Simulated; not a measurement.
# O2TiSnS4, PBE: a self-consistent calculation at fixed positions

Program: an electronic-structure code (development build), plane waves with its own PAW datasets. The cell is a known structure type with other elements put in, then strained and with its atoms displaced. It was generated, and needn't be a real material.

## Input

Lengths are in Å, energies in eV and positions fractional. Keys for the starting density, mixing and convergence are left out.

```yaml
crystal:
  lattice:
    - [-0.010297, 5.302611, 0.026323]
    - [5.266147, -0.010297, -0.012559]
    - [2.640284, 2.620252, -5.145359]
  atoms:
    - { symbol: O, position: [0.752086, 0.275305, 0.499853] }
    - { symbol: O, position: [0.238443, 0.713009, 0.517185] }
    - { symbol: Ti, position: [0.988582, 0.97749, 0.98647] }
    - { symbol: Sn, position: [0.506664, 0.486856, 0.975109] }
    - { symbol: S, position: [0.592207, 0.647259, 0.225487] }
    - { symbol: S, position: [0.373486, 0.941495, 0.715227] }
    - { symbol: S, position: [0.177546, 0.145018, 0.23412] }
    - { symbol: S, position: [0.926413, 0.383638, 0.712722] }
kpoints:
  mp_grid: { grid: [4, 4, 4], shift: [0.5, 0.0, 0.5] }
magnetization:
  spin_polarized: false
scf:
  occupations: { method: fermi_dirac, width: 0.027 }
  lower_state_search: "off"
hamiltonian:
  pseudopotentials: { kind: paw }
  xc: pbe
basis:
  ecutwfc: 420
```

## Result

- Free energy: -13259.0485 eV per cell, -1657.3811 eV per atom (its zero depends on the PAW datasets)
- Energy extrapolated to zero smearing: -13259.0436 eV per cell
- Valence electrons: 62
- k-points at the start of the run: 32
- Spin: not polarised

Electrons near each atom are the smooth valence density's integral over a sphere (radii in Å: O 0.95, Ti 1.40, Sn 1.40, S 1.32). The spheres may overlap, only waves up to 11 Å⁻¹ are summed, and the values aren't ionic charges.

| Atom | Electrons |
|---|---|
| O 1 | 5.36 |
| O 2 | 5.44 |
| Ti 3 | 11.36 |
| Sn 4 | 12.81 |
| S 5 | 5.49 |
| S 6 | 5.36 |
| S 7 | 5.58 |
| S 8 | 5.43 |

Long-wave Fourier components of the smooth valence density, as its integral over the cell times exp(-iG·r), in electrons:

| h k l | d, Å | Re | Im |
|---|---|---|---|
| 0 0 1 | 5.152 | 9.23 | 2.92 |
| 1 0 0 | 4.734 | -1.80 | -1.57 |
| 0 1 1 | 4.698 | 1.20 | 0.94 |
| 1 0 1 | 4.696 | -2.17 | 2.84 |
| 0 1 0 | 4.680 | -2.48 | -0.97 |
| 1 -1 0 | 3.744 | 8.46 | -1.79 |
| 1 1 1 | 3.729 | 7.59 | 3.62 |
| 1 -1 -1 | 3.044 | 24.9 | 7.08 |
| 1 1 0 | 3.026 | 20.7 | -7.60 |
| 1 1 2 | 3.016 | 22.5 | 15.5 |
| 1 -1 1 | 3.014 | 26.5 | -9.70 |
| 1 0 -1 | 2.896 | -1.61 | 0.00 |
| 0 1 2 | 2.883 | -1.78 | -0.01 |
| 0 1 -1 | 2.871 | 0.66 | 0.92 |

This state isn't known to be the ground state.
